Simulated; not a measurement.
# PS4SrLi2, r2SCAN: a self-consistent calculation at fixed positions

Program: an electronic-structure code (development build), plane waves with its own PAW datasets. The cell is a known structure type with other elements put in, at an estimated volume. It was generated, and needn't be a real material.

## Input

Lengths are in Å, energies in eV and positions fractional. Keys for the starting density, mixing and convergence are left out.

```yaml
crystal:
  lattice:
    - [-3.27902, 3.27902, 3.885002]
    - [3.27902, -3.27902, 3.885002]
    - [3.27902, 3.27902, -3.885002]
  atoms:
    - { symbol: P, position: [0.5, 0.5, 0.0] }
    - { symbol: S, position: [0.14205, 0.53335, 0.0] }
    - { symbol: S, position: [0.46665, 0.46665, 0.6087] }
    - { symbol: S, position: [0.53335, 0.14205, 0.0] }
    - { symbol: S, position: [0.85795, 0.85795, 0.3913] }
    - { symbol: Sr, position: [0.0, 0.0, 0.0] }
    - { symbol: Li, position: [0.75, 0.25, 0.5] }
    - { symbol: Li, position: [0.25, 0.75, 0.5] }
kpoints:
  mp_grid: { grid: [4, 4, 4], shift: [0.0, 0.0, 0.0] }
magnetization:
  spin_polarized: false
scf:
  occupations: { method: gaussian, width: 0.0178 }
  lower_state_search: "off"
hamiltonian:
  pseudopotentials: { kind: paw }
  xc: r2scan
basis:
  ecutwfc: 500
```

## Result

- Free energy: -8357.3354 eV per cell, -1044.6669 eV per atom (its zero depends on the PAW datasets)
- Energy extrapolated to zero smearing: -8357.3338 eV per cell
- Valence electrons: 45
- k-points at the start of the run: 13
- Spin: not polarised

Electrons near each atom are the smooth valence density's integral over a sphere (radii in Å: P 1.39, S 1.32, Sr 1.40, Li 1.40). The spheres may overlap, only waves up to 11 Å⁻¹ are summed, and the values aren't ionic charges.

| Atom | Electrons |
|---|---|
| P 1 | 4.77 |
| S 2 | 5.40 |
| S 3 | 5.40 |
| S 4 | 5.40 |
| S 5 | 5.40 |
| Sr 6 | 7.97 |
| Li 7 | 2.80 |
| Li 8 | 2.80 |

Long-wave Fourier components of the smooth valence density, as its integral over the cell times exp(-iG·r), in electrons:

| h k l | d, Å | Re | Im |
|---|---|---|---|
| 0 1 0 | 5.012 | 0.64 | 0.00 |
| 0 1 -1 | 5.012 | 0.64 | 0.00 |
| 1 0 0 | 5.012 | 0.64 | 0.00 |
| 1 0 -1 | 5.012 | 0.64 | 0.00 |
| 0 0 1 | 4.637 | 7.21 | 0.00 |
| 1 -1 0 | 4.637 | 7.21 | 0.00 |
| 1 1 -1 | 3.885 | -2.60 | 0.00 |
| 1 -1 1 | 3.279 | 1.32 | 0.00 |
| 1 -1 -1 | 3.279 | 1.32 | 0.00 |
| 0 2 -1 | 2.978 | 9.31 | -8.35 |
| 1 1 0 | 2.978 | 9.31 | 8.35 |
| 1 1 -2 | 2.978 | 9.31 | 8.35 |
| 2 0 -1 | 2.978 | 9.31 | -8.35 |
| 0 1 1 | 2.744 | 4.09 | -4.62 |

This state isn't known to be the ground state.
